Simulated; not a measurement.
# Mn2C2O6, r2SCAN: a self-consistent calculation at fixed positions

Program: an electronic-structure code (development build), plane waves with its own PAW datasets. The cell matches entry 9000097 of the Crystallography Open Database, at 0.983 times its volume per atom.

## Input

Lengths are in Å, energies in eV and positions fractional. Keys for the starting density, mixing and convergence are left out.

```yaml
crystal:
  lattice:
    - [4.750426, 0.0, 0.0]
    - [-2.375213, 4.113989, 0.0]
    - [-2.375213, 1.37133, 5.192175]
  atoms:
    - { symbol: Mn, position: [0.0, 0.0, 0.0] }
    - { symbol: Mn, position: [0.5, 0.5, 0.5] }
    - { symbol: C, position: [0.25, 0.75, 0.75] }
    - { symbol: C, position: [0.75, 0.25, 0.25] }
    - { symbol: O, position: [0.5192, 0.75, 0.75] }
    - { symbol: O, position: [0.25, 0.0192, 0.75] }
    - { symbol: O, position: [0.9808, 0.4808, 0.75] }
    - { symbol: O, position: [0.4808, 0.25, 0.25] }
    - { symbol: O, position: [0.75, 0.9808, 0.25] }
    - { symbol: O, position: [0.0192, 0.5192, 0.25] }
kpoints:
  mp_grid: { grid: [5, 5, 4], shift: [0.0, 0.0, 0.0] }
magnetization:
  spin_polarized: false
scf:
  occupations: { method: fermi_dirac, width: 0.0578 }
  lower_state_search: "off"
hamiltonian:
  pseudopotentials: { kind: paw }
  xc: r2scan
basis:
  ecutwfc: 500
```

## Result

- Free energy: -11717.5497 eV per cell, -1171.7550 eV per atom (its zero depends on the PAW datasets)
- Energy extrapolated to zero smearing: -11717.4457 eV per cell
- Valence electrons: 74
- k-points at the start of the run: 33
- Spin: not polarised

Electrons near each atom are the smooth valence density's integral over a sphere (radii in Å: Mn 1.40, C 1.06, O 0.95). The spheres may overlap, only waves up to 11 Å⁻¹ are summed, and the values aren't ionic charges.

| Atom | Electrons |
|---|---|
| Mn 1 | 14.16 |
| Mn 2 | 14.16 |
| C 3 | 6.03 |
| C 4 | 6.03 |
| O 5 | 5.98 |
| O 6 | 5.98 |
| O 7 | 5.98 |
| O 8 | 5.98 |
| O 9 | 5.98 |
| O 10 | 5.98 |

Long-wave Fourier components of the smooth valence density, as its integral over the cell times exp(-iG·r), in electrons:

| h k l | d, Å | Re | Im |
|---|---|---|---|
| 0 1 1 | 3.638 | 10.6 | 0.00 |
| 1 0 -1 | 3.638 | 10.6 | 0.00 |
| 1 -1 0 | 3.638 | 10.6 | 0.00 |
| 0 1 -1 | 2.828 | 30.1 | 0.00 |
| 1 0 1 | 2.828 | 30.1 | 0.00 |
| 1 -1 -2 | 2.828 | 30.1 | 0.00 |
| 0 0 2 | 2.596 | -8.55 | 0.00 |
| 1 -2 -1 | 2.375 | 11.5 | 0.00 |
| 1 1 0 | 2.375 | 11.5 | 0.00 |
| 2 -1 -1 | 2.375 | 11.5 | 0.00 |
| 1 -2 0 | 2.160 | 14.8 | 0.00 |
| 2 -1 -2 | 2.160 | 14.8 | 0.00 |
| 1 1 1 | 2.160 | 14.8 | 0.00 |
| 1 1 -1 | 2.160 | -14.8 | 0.00 |

This state isn't known to be the ground state.
